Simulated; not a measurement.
# Mn2Sb2S4Br2, PBE: a self-consistent calculation at fixed positions

Program: an electronic-structure code (development build), plane waves with its own PAW datasets. The cell is strained, with displaced atoms. It was generated, and needn't be a real material.

## Input

Lengths are in Å, energies in eV and positions fractional. Keys for the starting density, mixing and convergence are left out.

```yaml
crystal:
  lattice:
    - [0.105951, 4.005467, 0.032712]
    - [6.526394, -1.82845, -0.091835]
    - [0.28794, -0.076805, -9.446031]
  atoms:
    - { symbol: Mn, position: [0.967586, 0.9985, 0.488465] }
    - { symbol: Sb, position: [0.329303, 0.654072, 0.804904] }
    - { symbol: Sb, position: [0.713331, 0.366715, 0.196923] }
    - { symbol: S, position: [0.989949, 0.861156, 0.774243] }
    - { symbol: S, position: [0.048539, 0.17692, 0.238619] }
    - { symbol: Br, position: [0.375638, 0.734793, 0.460639] }
    - { symbol: Br, position: [0.61577, 0.229425, 0.576345] }
    - { symbol: S, position: [0.37109, 0.738405, 0.029284] }
    - { symbol: S, position: [0.654806, 0.283341, 0.925829] }
    - { symbol: Mn, position: [0.920782, 0.017009, 0.999964] }
kpoints:
  mp_grid: { grid: [5, 3, 2], shift: [0.5, 0.5, 0.5] }
magnetization:
  spin_polarized: false
scf:
  occupations: { method: fermi_dirac }
  lower_state_search: "off"
hamiltonian:
  pseudopotentials: { kind: paw }
  xc: pbe
basis:
  ecutwfc: 420
```

## Result

- Free energy: -29938.4209 eV per cell, -2993.8421 eV per atom (its zero depends on the PAW datasets)
- Energy extrapolated to zero smearing: -29938.1497 eV per cell
- Valence electrons: 98
- k-points at the start of the run: 15
- Spin: not polarised

Electrons near each atom are the smooth valence density's integral over a sphere (radii in Å: Mn 1.40, Sb 1.40, S 1.32, Br 1.40). The spheres may overlap, only waves up to 11 Å⁻¹ are summed, and the values aren't ionic charges.

| Atom | Electrons |
|---|---|
| Mn 1 | 14.02 |
| Sb 2 | 13.38 |
| Sb 3 | 13.25 |
| S 4 | 5.51 |
| S 5 | 5.62 |
| Br 6 | 6.03 |
| Br 7 | 6.03 |
| S 8 | 5.41 |
| S 9 | 5.17 |
| Mn 10 | 14.15 |

Long-wave Fourier components of the smooth valence density, as its integral over the cell times exp(-iG·r), in electrons:

| h k l | d, Å | Re | Im |
|---|---|---|---|
| 0 0 1 | 9.441 | 9.04 | 1.75 |
| 0 1 0 | 6.567 | 15.4 | -0.80 |
| 0 1 1 | 5.502 | -25.0 | 0.46 |
| 0 1 -1 | 5.287 | 13.2 | -2.02 |
| 0 0 2 | 4.721 | 12.5 | 2.94 |
| 0 1 2 | 3.913 | 16.2 | 3.06 |
| 1 0 0 | 3.885 | 10.9 | 8.40 |
| 1 -1 0 | 3.771 | 4.94 | 10.2 |
| 0 1 -2 | 3.758 | 41.1 | -0.35 |
| 1 0 -1 | 3.599 | -14.7 | 7.84 |
| 1 0 1 | 3.587 | 11.4 | -0.28 |
| 1 -1 -1 | 3.538 | 3.70 | 5.08 |
| 1 -1 1 | 3.468 | -11.9 | 3.02 |
| 0 2 0 | 3.284 | 2.67 | -1.71 |

This state isn't known to be the ground state.
